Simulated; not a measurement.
# Au2InYb, r2SCAN: a self-consistent calculation at fixed positions

Program: an electronic-structure code (development build), plane waves with its own PAW datasets. The cell is a slab in vacuum. It was generated, and needn't be a real material.

## Input

Lengths are in Å, energies in eV and positions fractional. Keys for the starting density, mixing and convergence are left out.

```yaml
crystal:
  lattice:
    - [4.83361, 0.0, 0.0]
    - [-2.337755, 4.158728, 0.0]
    - [0.0, 0.0, 12.060675]
  symmetry: { detect: false, time_reversal: true }
  atoms:
    - { symbol: Au, position: [0.307894, 0.709465, 0.03093] }
    - { symbol: Au, position: [0.984658, 0.033677, 0.201627] }
    - { symbol: In, position: [0.277583, 0.688001, 0.282609] }
    - { symbol: Yb, position: [0.618585, 0.370413, 0.119618], spin: 1.0 }
kpoints:
  mp_grid: { grid: [4, 4, 1], shift: [0.5, 0.0, 0.0] }
magnetization:
  spin_polarized: true
scf:
  occupations: { method: fermi_dirac, width: 0.0415 }
  lower_state_search: "off"
hamiltonian:
  pseudopotentials: { kind: paw }
  xc: r2scan
basis:
  ecutwfc: 500
```

## Result

- Free energy: -45745.0678 eV per cell, -11436.2670 eV per atom (its zero depends on the PAW datasets)
- Energy extrapolated to zero smearing: -45745.0586 eV per cell
- Valence electrons: 75
- k-points at the start of the run: 8
- Spin: collinear
- Total spin moment of the cell: about 0.1 μB

Electrons near each atom are the smooth valence density's integral over a sphere (radii in Å: Au 1.40, In 1.40, Yb 1.40). The spheres may overlap, only waves up to 11 Å⁻¹ are summed, and the values aren't ionic charges. The spin moments are the program's own, from other spheres that don't overlap.

| Atom | Electrons | Spin moment, μB |
|---|---|---|
| Au 1 | 17.83 | 0.00 |
| Au 2 | 17.90 | 0.01 |
| In 3 | 11.37 | 0.01 |
| Yb 4 | 22.06 | 0.09 |

Long-wave Fourier components of the smooth valence density, as the integral over the cell of the density times exp(-iG·r), in electrons:

| h k l | d, Å | Re | Im |
|---|---|---|---|
| 0 0 1 | 12.061 | 38.0 | -49.2 |
| 0 0 2 | 6.030 | -7.06 | -32.8 |
| 1 0 0 | 4.213 | -6.35 | -8.73 |
| 0 1 0 | 4.159 | -6.04 | 5.96 |
| 1 -1 0 | 4.144 | -5.69 | -1.11 |
| 0 0 3 | 4.020 | -6.06 | -6.22 |
| 1 0 1 | 3.978 | -12.0 | -3.21 |
| 1 0 -1 | 3.978 | -9.04 | -0.03 |
| 0 1 1 | 3.932 | -9.21 | 0.62 |
| 0 1 -1 | 3.932 | -6.83 | 1.38 |
| 1 -1 1 | 3.920 | -7.91 | -8.49 |
| 1 -1 -1 | 3.920 | -3.27 | -1.96 |
| 1 0 2 | 3.454 | -3.29 | 2.75 |
| 1 0 -2 | 3.454 | -25.9 | -10.7 |

This state isn't known to be the ground state.
